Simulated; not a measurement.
# As4Li4O12, r2SCAN: a self-consistent calculation at fixed positions

Program: an electronic-structure code (development build), plane waves with its own PAW datasets. The cell is strained, with displaced atoms. It was generated, and needn't be a real material.

## Input

Lengths are in Å, energies in eV and positions fractional. Keys for the starting density, mixing and convergence are left out.

```yaml
crystal:
  lattice:
    - [4.792256, 2.7762, -4.818826]
    - [-2.383702, 4.135892, -0.004035]
    - [2.324239, 1.33971, 4.717496]
  atoms:
    - { symbol: As, position: [0.163603, 0.522216, 0.150632] }
    - { symbol: As, position: [0.683281, 0.992919, 0.693893] }
    - { symbol: As, position: [0.340128, 0.032267, 0.30264] }
    - { symbol: As, position: [0.815244, 0.506685, 0.827239] }
    - { symbol: Li, position: [0.391895, 0.501997, 0.791718] }
    - { symbol: Li, position: [0.82806, 0.991528, 0.266773] }
    - { symbol: Li, position: [0.130317, 0.995957, 0.735366] }
    - { symbol: Li, position: [0.648623, 0.529899, 0.248933] }
    - { symbol: O, position: [0.251233, 0.791555, 0.047259] }
    - { symbol: O, position: [0.755889, 0.300267, 0.590518] }
    - { symbol: O, position: [0.063332, 0.337016, 0.889763] }
    - { symbol: O, position: [0.550552, 0.875631, 0.328797] }
    - { symbol: O, position: [0.380814, 0.300373, 0.15786] }
    - { symbol: O, position: [0.869286, 0.808857, 0.635885] }
    - { symbol: O, position: [0.264267, 0.683417, 0.449764] }
    - { symbol: O, position: [0.772391, 0.185658, 0.907152] }
    - { symbol: O, position: [0.42586, 0.148277, 0.621057] }
    - { symbol: O, position: [0.935876, 0.625275, 0.158691] }
    - { symbol: O, position: [0.128637, 0.207545, 0.314423] }
    - { symbol: O, position: [0.61053, 0.700488, 0.882652] }
kpoints:
  mp_grid: { grid: [3, 4, 4], shift: [0.0, 0.0, 0.0] }
magnetization:
  spin_polarized: false
scf:
  occupations: { method: fermi_dirac }
  lower_state_search: "off"
hamiltonian:
  pseudopotentials: { kind: paw }
  xc: r2scan
basis:
  ecutwfc: 500
```

## Result

- Free energy: -27094.0550 eV per cell, -1354.7028 eV per atom (its zero depends on the PAW datasets)
- Energy extrapolated to zero smearing: -27094.0550 eV per cell
- Valence electrons: 144
- k-points at the start of the run: 26
- Spin: not polarised

Electrons near each atom are the smooth valence density's integral over a sphere (radii in Å: As 1.40, Li 1.40, O 0.95). The spheres may overlap, only waves up to 11 Å⁻¹ are summed, and the values aren't ionic charges.

| Atom | Electrons |
|---|---|
| As 1 | 17.71 |
| As 2 | 17.57 |
| As 3 | 17.64 |
| As 4 | 17.22 |
| Li 5 | 3.49 |
| Li 6 | 3.00 |
| Li 7 | 3.15 |
| Li 8 | 3.24 |
| O 9 | 6.10 |
| O 10 | 6.21 |
| O 11 | 5.91 |
| O 12 | 5.89 |
| O 13 | 6.10 |
| O 14 | 5.90 |
| O 15 | 5.82 |
| O 16 | 6.39 |
| O 17 | 5.80 |
| O 18 | 5.86 |
| O 19 | 5.92 |
| O 20 | 5.81 |

Long-wave Fourier components of the smooth valence density, as the integral over the cell of the density times exp(-iG·r), in electrons:

| h k l | d, Å | Re | Im |
|---|---|---|---|
| 1 0 0 | 7.196 | -1.27 | 1.37 |
| 0 0 1 | 5.320 | 6.72 | -0.69 |
| 0 1 0 | 4.774 | 0.00 | -0.64 |
| 1 0 -1 | 4.750 | 59.6 | -3.44 |
| 1 1 0 | 3.982 | -24.8 | 0.92 |
| 1 -1 0 | 3.974 | -20.3 | 1.54 |
| 1 0 1 | 3.923 | -30.6 | -0.26 |
| 2 0 0 | 3.598 | -30.6 | 3.60 |
| 0 1 -1 | 3.553 | -27.5 | 1.25 |
| 0 1 1 | 3.553 | -21.2 | 2.04 |
| 1 1 -1 | 3.370 | -0.84 | -11.8 |
| 1 -1 -1 | 3.364 | 0.82 | 2.52 |
| 2 0 -1 | 3.298 | -0.58 | 1.03 |
| 1 1 1 | 3.032 | -0.23 | 4.88 |

This state isn't known to be the ground state.
